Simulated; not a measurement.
# Mo4Ta4N4, revPBE: a self-consistent calculation at fixed positions

Program: an electronic-structure code (development build), plane waves with its own PAW datasets. The cell is strained, with displaced atoms. It was generated, and needn't be a real material.

## Input

Lengths are in Å, energies in eV and positions fractional. Keys for the starting density, mixing and convergence are left out.

```yaml
crystal:
  lattice:
    - [6.2387, 0.0011, -0.072607]
    - [0.00055, 3.073823, 0.03124]
    - [-0.091907, 0.079088, 7.635941]
  atoms:
    - { symbol: Mo, position: [0.00584, 0.447039, 0.900209] }
    - { symbol: Mo, position: [0.511754, 0.453167, 0.906425] }
    - { symbol: Mo, position: [0.252435, 0.982894, 0.108886] }
    - { symbol: Mo, position: [0.747952, 0.024855, 0.082951] }
    - { symbol: Ta, position: [0.008537, 0.525271, 0.327721] }
    - { symbol: Ta, position: [0.50862, 0.467984, 0.358664] }
    - { symbol: Ta, position: [0.276788, 0.981886, 0.669401] }
    - { symbol: Ta, position: [0.787165, 0.966724, 0.679541] }
    - { symbol: "N", position: [0.981541, 0.495063, 0.640664] }
    - { symbol: "N", position: [0.480019, 0.451133, 0.610016] }
    - { symbol: "N", position: [0.25342, 0.011315, 0.398563] }
    - { symbol: "N", position: [0.757407, 0.992991, 0.373618] }
kpoints:
  mp_grid: { grid: [3, 6, 3], shift: [0.0, 0.0, 0.0] }
magnetization:
  spin_polarized: false
scf:
  occupations: { method: fermi_dirac }
  lower_state_search: "off"
hamiltonian:
  pseudopotentials: { kind: paw }
  xc: revpbe
basis:
  ecutwfc: 420
```

## Result

- Free energy: -61154.6528 eV per cell, -5096.2211 eV per atom (its zero depends on the PAW datasets)
- Energy extrapolated to zero smearing: -61154.5856 eV per cell
- Valence electrons: 128
- k-points at the start of the run: 28
- Spin: not polarised

Electrons near each atom are the smooth valence density's integral over a sphere (radii in Å: Mo 1.40, Ta 1.40, N 1.02). The spheres may overlap, only waves up to 11 Å⁻¹ are summed, and the values aren't ionic charges.

| Atom | Electrons |
|---|---|
| Mo 1 | 13.33 |
| Mo 2 | 13.14 |
| Mo 3 | 13.00 |
| Mo 4 | 13.15 |
| Ta 5 | 11.46 |
| Ta 6 | 11.73 |
| Ta 7 | 11.77 |
| Ta 8 | 11.84 |
| N 9 | 5.27 |
| N 10 | 5.25 |
| N 11 | 5.13 |
| N 12 | 5.06 |

Long-wave Fourier components of the smooth valence density, as its integral over the cell times exp(-iG·r), in electrons:

| h k l | d, Å | Re | Im |
|---|---|---|---|
| 0 0 1 | 7.633 | 4.89 | 2.00 |
| 1 0 0 | 6.237 | 0.52 | 0.25 |
| 1 0 -1 | 4.887 | 2.93 | 1.81 |
| 1 0 1 | 4.775 | -0.03 | 3.03 |
| 0 0 2 | 3.817 | -1.56 | 1.81 |
| 1 0 -2 | 3.290 | -2.97 | 1.73 |
| 1 0 2 | 3.222 | -7.17 | 0.10 |
| 2 0 0 | 3.119 | 0.77 | 4.44 |
| 0 1 0 | 3.073 | 0.83 | -4.68 |
| 2 0 -1 | 2.911 | 4.29 | -9.28 |
| 0 1 1 | 2.871 | 2.49 | -7.66 |
| 2 0 1 | 2.863 | -6.61 | 0.64 |
| 0 1 -1 | 2.831 | -0.18 | 0.15 |
| 1 1 0 | 2.758 | 1.17 | 2.49 |

This state isn't known to be the ground state.
